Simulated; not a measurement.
# Pt2Tl3, a composed functional: a self-consistent calculation at fixed positions

Program: an electronic-structure code (development build), plane waves with its own PAW datasets. The cell is a crystal's, with a point defect. It was generated, and needn't be a real material.

## Input

Lengths are in Å, energies in eV and positions fractional. Keys for the starting density, mixing and convergence are left out.

```yaml
crystal:
  lattice:
    - [-0.116093, 0.038147, 5.785567]
    - [3.306301, -3.481146, 2.798244]
    - [3.54029, 3.599042, -2.94056]
  atoms:
    - { symbol: Pt, position: [0.248614, 0.020399, 0.002825] }
    - { symbol: Pt, position: [0.726785, 0.02735, 0.019195] }
    - { symbol: Tl, position: [0.159351, 0.202066, 0.50641] }
    - { symbol: Tl, position: [0.36767, 0.501677, 0.19094] }
    - { symbol: Tl, position: [0.837769, 0.838136, 0.522507] }
kpoints:
  mp_grid: { grid: [4, 4, 4], shift: [0.0, 0.0, 0.5] }
magnetization:
  spin_polarized: false
scf:
  occupations: { method: gaussian, width: 0.0865 }
  lower_state_search: "off"
hamiltonian:
  pseudopotentials: { kind: paw }
  xc: { exchange: { rpw86: 0.27, b88: 0.73 }, correlation: lyp }
basis:
  ecutwfc: 420
```

## Result

- Free energy: -59566.9997 eV per cell, -11913.3999 eV per atom (its zero depends on the PAW datasets)
- Energy extrapolated to zero smearing: -59566.9953 eV per cell
- Valence electrons: 75
- k-points at the start of the run: 32
- Spin: not polarised

Electrons near each atom are the smooth valence density's integral over a sphere (radii in Å: Pt 1.40, Tl 1.40). The spheres may overlap, only waves up to 11 Å⁻¹ are summed, and the values aren't ionic charges.

| Atom | Electrons |
|---|---|
| Pt 1 | 16.84 |
| Pt 2 | 16.84 |
| Tl 3 | 11.26 |
| Tl 4 | 11.28 |
| Tl 5 | 11.26 |

Long-wave Fourier components of the smooth valence density, as its integral over the cell times exp(-iG·r), in electrons:

| h k l | d, Å | Re | Im |
|---|---|---|---|
| 0 0 1 | 5.017 | 13.4 | -9.61 |
| 0 1 0 | 4.848 | 27.3 | -5.32 |
| 1 0 0 | 4.518 | 1.77 | -7.05 |
| 1 0 -1 | 4.508 | -8.42 | -9.88 |
| 1 1 -1 | 4.456 | 4.30 | 8.17 |
| 1 1 0 | 4.328 | -5.14 | 8.02 |
| 0 1 -1 | 3.557 | 15.9 | -9.34 |
| 0 1 1 | 3.420 | 13.9 | 3.58 |
| 2 1 -1 | 2.891 | -1.10 | -3.66 |
| 1 1 -2 | 2.808 | -17.6 | -1.28 |
| 1 0 1 | 2.793 | -13.6 | 2.93 |
| 1 0 -2 | 2.785 | 8.50 | 0.94 |
| 1 -1 0 | 2.777 | 14.8 | 5.98 |
| 1 -1 -1 | 2.741 | -17.6 | 1.87 |

This state isn't known to be the ground state.
